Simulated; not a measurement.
# Co2F4, revPBE0: a self-consistent calculation at fixed positions

Program: an electronic-structure code (development build), plane waves with its own PAW datasets. The cell matches entry 2100986 of the Crystallography Open Database, at 1.033 times its volume per atom.

## Input

Lengths are in Å, energies in eV and positions fractional. Keys for the starting density, mixing and convergence are left out.

```yaml
crystal:
  lattice:
    - [4.745664, 0.0, 0.0]
    - [0.0, 4.745664, 0.0]
    - [0.0, 0.0, 3.216034]
  atoms:
    - { symbol: Co, position: [0.0, 0.0, 0.0], spin: 3.0 }
    - { symbol: Co, position: [0.5, 0.5, 0.5], spin: -3.0 }
    - { symbol: F, position: [0.30346, 0.30346, 0.0] }
    - { symbol: F, position: [0.19654, 0.80346, 0.5] }
    - { symbol: F, position: [0.69654, 0.69654, 0.0] }
    - { symbol: F, position: [0.80346, 0.19654, 0.5] }
kpoints:
  mp_grid: { grid: [4, 4, 6], shift: [0, 0, 0] }
magnetization:
  spin_polarized: true
scf:
  occupations: { method: fermi_dirac }
hamiltonian:
  pseudopotentials: { kind: paw }
  xc: revpbe0
basis:
  ecutwfc: 420
```

## Result

- Free energy: -13495.2800 eV per cell, -2249.2133 eV per atom (its zero depends on the PAW datasets)
- Energy extrapolated to zero smearing: -13495.2800 eV per cell
- Valence electrons: 62
- k-points at the start of the run: 28
- Spin: collinear
- Total spin moment of the cell: about 0.0 μB

Electrons near each atom are the smooth valence density's integral over a sphere (radii in Å: Co 1.39, F 0.96). The spheres may overlap, only waves up to 11 Å⁻¹ are summed, and the values aren't ionic charges. The spin moments are the program's own, from other spheres that don't overlap.

| Atom | Electrons | Spin moment, μB |
|---|---|---|
| Co 1 | 16.31 | 2.66 |
| Co 2 | 16.31 | -2.66 |
| F 3 | 6.79 | -0.02 |
| F 4 | 6.79 | 0.02 |
| F 5 | 6.79 | -0.02 |
| F 6 | 6.79 | 0.02 |

Long-wave Fourier components of the smooth valence density, as its integral over the cell times exp(-iG·r), in electrons:

| h k l | d, Å | Re | Im |
|---|---|---|---|
| 1 1 0 | 3.356 | 28.5 | 0.00 |
| 1 -1 0 | 3.356 | 28.5 | 0.00 |
| 0 1 1 | 2.662 | 16.5 | 0.00 |
| 0 1 -1 | 2.662 | 16.5 | 0.00 |
| 1 0 1 | 2.662 | 16.5 | 0.00 |
| 1 0 -1 | 2.662 | 16.5 | 0.00 |
| 0 2 0 | 2.373 | 7.11 | 0.00 |
| 2 0 0 | 2.373 | 7.11 | 0.00 |
| 1 1 1 | 2.322 | -16.5 | 0.00 |
| 1 1 -1 | 2.322 | -16.5 | 0.00 |
| 1 -1 1 | 2.322 | 16.5 | 0.00 |
| 1 -1 -1 | 2.322 | 16.5 | 0.00 |
| 1 2 0 | 2.122 | 10.0 | 0.00 |
| 1 -2 0 | 2.122 | -10.0 | 0.00 |

This state isn't known to be the ground state. A hybrid can settle in a wrong state on a partly filled d or f shell, so these values are doubtful.
